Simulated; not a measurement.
# Rb2Ga14, PBE: a self-consistent calculation at fixed positions

Program: an electronic-structure code (development build), plane waves with its own PAW datasets. The cell is disordered. It was generated, and needn't be a real material.

## Input

Lengths are in Å, energies in eV and positions fractional. Keys for the starting density, mixing and convergence are left out.

```yaml
crystal:
  lattice:
    - [7.498705, -0.25256, -0.712441]
    - [0.51946, 7.58918, 0.717285]
    - [0.06083, 1.01471, 6.763051]
  atoms:
    - { symbol: Rb, position: [0.373302, 0.114953, 0.452643] }
    - { symbol: Rb, position: [0.037886, 0.831045, 0.193214] }
    - { symbol: Ga, position: [0.107446, 0.520915, 0.625226] }
    - { symbol: Ga, position: [0.099822, 0.843359, 0.717415] }
    - { symbol: Ga, position: [0.497884, 0.338378, 0.793798] }
    - { symbol: Ga, position: [0.769173, 0.096922, 0.825863] }
    - { symbol: Ga, position: [0.540786, 0.692429, 0.639616] }
    - { symbol: Ga, position: [0.734104, 0.519823, 0.208745] }
    - { symbol: Ga, position: [0.077577, 0.408503, 0.160292] }
    - { symbol: Ga, position: [0.406037, 0.561565, 0.329864] }
    - { symbol: Ga, position: [0.529341, 0.960511, 0.082944] }
    - { symbol: Ga, position: [0.831963, 0.437622, 0.847925] }
    - { symbol: Ga, position: [0.781233, 0.938902, 0.51627] }
    - { symbol: Ga, position: [0.157412, 0.185057, 0.85602] }
    - { symbol: Ga, position: [0.32505, 0.58054, 0.936307] }
    - { symbol: Ga, position: [0.923269, 0.263058, 0.49695] }
kpoints:
  mp_grid: { grid: [3, 3, 3], shift: [0.5, 0.5, 0.0] }
magnetization:
  spin_polarized: false
scf:
  occupations: { method: fermi_dirac }
  lower_state_search: "off"
hamiltonian:
  pseudopotentials: { kind: paw }
  xc: pbe
basis:
  ecutwfc: 420
```

## Result

- Free energy: -59494.5884 eV per cell, -3718.4118 eV per atom (its zero depends on the PAW datasets)
- Energy extrapolated to zero smearing: -59494.4582 eV per cell
- Valence electrons: 200
- k-points at the start of the run: 14
- Spin: not polarised

Electrons near each atom are the smooth valence density's integral over a sphere (radii in Å: Rb 1.40, Ga 1.40). The spheres may overlap, only waves up to 11 Å⁻¹ are summed, and the values aren't ionic charges.

| Atom | Electrons |
|---|---|
| Rb 1 | 7.53 |
| Rb 2 | 7.52 |
| Ga 3 | 11.98 |
| Ga 4 | 11.87 |
| Ga 5 | 11.95 |
| Ga 6 | 11.97 |
| Ga 7 | 11.86 |
| Ga 8 | 11.78 |
| Ga 9 | 11.94 |
| Ga 10 | 11.87 |
| Ga 11 | 11.67 |
| Ga 12 | 11.97 |
| Ga 13 | 11.90 |
| Ga 14 | 11.84 |
| Ga 15 | 12.00 |
| Ga 16 | 11.96 |

Long-wave Fourier components of the smooth valence density, as the integral over the cell of the density times exp(-iG·r), in electrons:

| h k l | d, Å | Re | Im |
|---|---|---|---|
| 1 0 0 | 7.497 | 6.74 | 1.93 |
| 0 1 0 | 7.407 | -24.8 | -7.51 |
| 0 0 1 | 6.605 | 1.22 | 28.9 |
| 0 1 1 | 5.665 | 3.97 | -0.46 |
| 1 1 0 | 5.402 | 7.58 | -0.92 |
| 1 0 -1 | 5.218 | -7.56 | -13.5 |
| 1 -1 0 | 5.146 | -6.27 | 29.4 |
| 1 0 1 | 4.730 | -5.92 | -0.91 |
| 1 -1 -1 | 4.626 | -9.48 | -11.9 |
| 0 1 -1 | 4.423 | -16.7 | -16.1 |
| 1 1 1 | 4.420 | -14.5 | 15.0 |
| 1 1 -1 | 3.978 | 5.95 | -20.3 |
| 2 0 0 | 3.749 | 9.28 | -3.80 |
| 0 2 0 | 3.704 | 27.9 | 3.11 |

This state isn't known to be the ground state.
